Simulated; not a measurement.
# YbC, PBE: a self-consistent calculation at fixed positions

Program: an electronic-structure code (development build), plane waves with its own PAW datasets. The cell is a crystal's, with a point defect. It was generated, and needn't be a real material.

## Input

Lengths are in Å, energies in eV and positions fractional. Keys for the starting density, mixing and convergence are left out.

```yaml
crystal:
  lattice:
    - [-6.0e-05, 3.500726, -0.00145]
    - [3.501208, -6.0e-05, 0.001456]
    - [1.749349, 1.751553, -2.944012]
  atoms:
    - { symbol: Yb, position: [0.924937, 0.021191, 0.0422] }
    - { symbol: C, position: [0.614597, 0.560719, 0.804327] }
kpoints:
  mp_grid: { grid: [6, 6, 6], shift: [0.5, 0.5, 0.0] }
magnetization:
  spin_polarized: false
scf:
  occupations: { method: fermi_dirac }
  lower_state_search: "off"
hamiltonian:
  pseudopotentials: { kind: paw }
  xc: pbe
basis:
  ecutwfc: 420
```

## Result

- Free energy: -14044.5054 eV per cell, -7022.2527 eV per atom (its zero depends on the PAW datasets)
- Energy extrapolated to zero smearing: -14044.4432 eV per cell
- Valence electrons: 28
- k-points at the start of the run: 108
- Spin: not polarised

Electrons near each atom are the smooth valence density's integral over a sphere (radii in Å: Yb 1.40, C 1.06). The spheres may overlap, only waves up to 11 Å⁻¹ are summed, and the values aren't ionic charges.

| Atom | Electrons |
|---|---|
| Yb 1 | 22.17 |
| C 2 | 3.53 |

Long-wave Fourier components of the smooth valence density, as its integral over the cell times exp(-iG·r), in electrons:

| h k l | d, Å | Re | Im |
|---|---|---|---|
| 0 1 0 | 3.010 | 14.0 | -1.30 |
| 1 0 1 | 3.010 | 14.0 | 2.20 |
| 0 1 1 | 3.008 | 13.6 | -8.21 |
| 1 0 0 | 3.008 | 12.8 | 9.08 |
| 0 0 1 | 2.944 | 16.4 | -2.00 |
| 1 -1 0 | 2.476 | 13.5 | 7.49 |
| 1 1 1 | 2.475 | 16.1 | 1.28 |
| 1 -1 1 | 1.896 | 11.1 | 4.34 |
| 1 1 0 | 1.895 | 10.9 | 2.90 |
| 1 1 2 | 1.895 | 11.1 | -1.23 |
| 1 -1 -1 | 1.894 | 7.15 | 7.52 |
| 0 2 1 | 1.751 | 9.34 | -4.74 |
| 2 0 1 | 1.750 | 8.56 | 6.13 |
| 0 1 -1 | 1.713 | 9.74 | 1.90 |

This state isn't known to be the ground state.
